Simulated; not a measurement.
# H2Hf, r2SCAN: a self-consistent calculation at fixed positions

Program: an electronic-structure code (development build), plane waves with its own PAW datasets. The cell matches entry 2310961 of the Crystallography Open Database, at 1.020 times its volume per atom.

## Input

Lengths are in Å, energies in eV and positions fractional. Keys for the starting density, mixing and convergence are left out.

```yaml
crystal:
  lattice:
    - [-1.750653, 1.750653, 2.195112]
    - [1.750653, -1.750653, 2.195112]
    - [1.750653, 1.750653, -2.195112]
  atoms:
    - { symbol: H, position: [0.75, 0.25, 0.5] }
    - { symbol: H, position: [0.25, 0.75, 0.5] }
    - { symbol: Hf, position: [0.0, 0.0, 0.0] }
kpoints:
  mp_grid: { grid: [7, 7, 7], shift: [0.5, 0.5, 0.5] }
magnetization:
  spin_polarized: false
scf:
  occupations: { method: fermi_dirac }
  lower_state_search: "off"
hamiltonian:
  pseudopotentials: { kind: paw }
  xc: r2scan
basis:
  ecutwfc: 500
```

## Result

- Free energy: -15766.5430 eV per cell, -5255.5143 eV per atom (its zero depends on the PAW datasets)
- Energy extrapolated to zero smearing: -15766.5350 eV per cell
- Valence electrons: 28
- k-points at the start of the run: 40
- Spin: not polarised

Electrons near each atom are the smooth valence density's integral over a sphere (radii in Å: H 0.66, Hf 1.40). The spheres may overlap, only waves up to 11 Å⁻¹ are summed, and the values aren't ionic charges.

| Atom | Electrons |
|---|---|
| H 1 | 0.74 |
| H 2 | 0.74 |
| Hf 3 | 24.07 |

Long-wave Fourier components of the smooth valence density, as its integral over the cell times exp(-iG·r), in electrons:

| h k l | d, Å | Re | Im |
|---|---|---|---|
| 0 1 0 | 2.737 | 16.2 | 0.00 |
| 0 1 -1 | 2.737 | 16.2 | 0.00 |
| 1 0 0 | 2.737 | 16.2 | 0.00 |
| 1 0 -1 | 2.737 | 16.2 | 0.00 |
| 0 0 1 | 2.476 | 13.9 | 0.00 |
| 1 -1 0 | 2.476 | 13.9 | 0.00 |
| 1 1 -1 | 2.195 | 12.4 | 0.00 |
| 1 -1 1 | 1.751 | 10.9 | 0.00 |
| 1 -1 -1 | 1.751 | 10.9 | 0.00 |
| 0 2 -1 | 1.643 | 9.97 | 0.00 |
| 1 1 0 | 1.643 | 9.97 | 0.00 |
| 1 1 -2 | 1.643 | 9.97 | 0.00 |
| 2 0 -1 | 1.643 | 9.97 | 0.00 |
| 2 -1 -1 | 1.475 | 7.58 | 0.00 |

This state isn't known to be the ground state.
